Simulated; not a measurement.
# Zn2P2Ca, PBE: a self-consistent calculation at fixed positions

Program: an electronic-structure code (development build), plane waves with its own PAW datasets. The cell is strained, with displaced atoms. It was generated, and needn't be a real material.

## Input

Lengths are in Å, energies in eV and positions fractional. Keys for the starting density, mixing and convergence are left out.

```yaml
crystal:
  lattice:
    - [1.9488, 3.499391, -0.001743]
    - [-2.015203, 3.537729, -0.04054]
    - [0.06568, -0.041327, 6.59271]
  atoms:
    - { symbol: Zn, position: [0.314631, 0.350522, 0.61215] }
    - { symbol: Zn, position: [0.695222, 0.63312, 0.390088] }
    - { symbol: P, position: [0.242345, 0.512182, 0.274549] }
    - { symbol: P, position: [0.596795, 0.615419, 0.731908] }
    - { symbol: Ca, position: [0.999805, 0.037466, 0.990767] }
kpoints:
  mp_grid: { grid: [5, 5, 3], shift: [0.0, 0.5, 0.5] }
magnetization:
  spin_polarized: false
scf:
  occupations: { method: fermi_dirac, width: 0.0103 }
  lower_state_search: "off"
hamiltonian:
  pseudopotentials: { kind: paw }
  xc: pbe
basis:
  ecutwfc: 420
```

## Result

- Free energy: -9967.8618 eV per cell, -1993.5724 eV per atom (its zero depends on the PAW datasets)
- Energy extrapolated to zero smearing: -9967.8618 eV per cell
- Valence electrons: 44
- k-points at the start of the run: 38
- Spin: not polarised

Electrons near each atom are the smooth valence density's integral over a sphere (radii in Å: Zn 1.40, P 1.39, Ca 1.40). The spheres may overlap, only waves up to 11 Å⁻¹ are summed, and the values aren't ionic charges.

| Atom | Electrons |
|---|---|
| Zn 1 | 11.70 |
| Zn 2 | 11.79 |
| P 3 | 4.92 |
| P 4 | 4.94 |
| Ca 5 | 8.56 |

Long-wave Fourier components of the smooth valence density, as its integral over the cell times exp(-iG·r), in electrons:

| h k l | d, Å | Re | Im |
|---|---|---|---|
| 0 0 1 | 6.591 | -9.35 | 0.62 |
| 1 1 0 | 3.518 | -2.06 | -1.59 |
| 0 1 0 | 3.481 | -9.57 | -0.23 |
| 1 0 0 | 3.425 | -2.18 | -0.86 |
| 0 0 2 | 3.296 | 4.78 | 0.85 |
| 1 1 -1 | 3.119 | 17.5 | -1.80 |
| 0 1 -1 | 3.108 | 6.86 | -2.30 |
| 1 1 1 | 3.088 | 6.37 | -0.71 |
| 1 0 1 | 3.053 | 17.8 | -1.75 |
| 0 1 1 | 3.049 | 21.6 | -0.02 |
| 1 0 -1 | 3.026 | 3.37 | 1.62 |
| 0 1 -2 | 2.421 | 15.4 | -1.51 |
| 1 1 -2 | 2.420 | -9.40 | -2.00 |
| 1 1 2 | 2.391 | 15.1 | -0.53 |

This state isn't known to be the ground state.
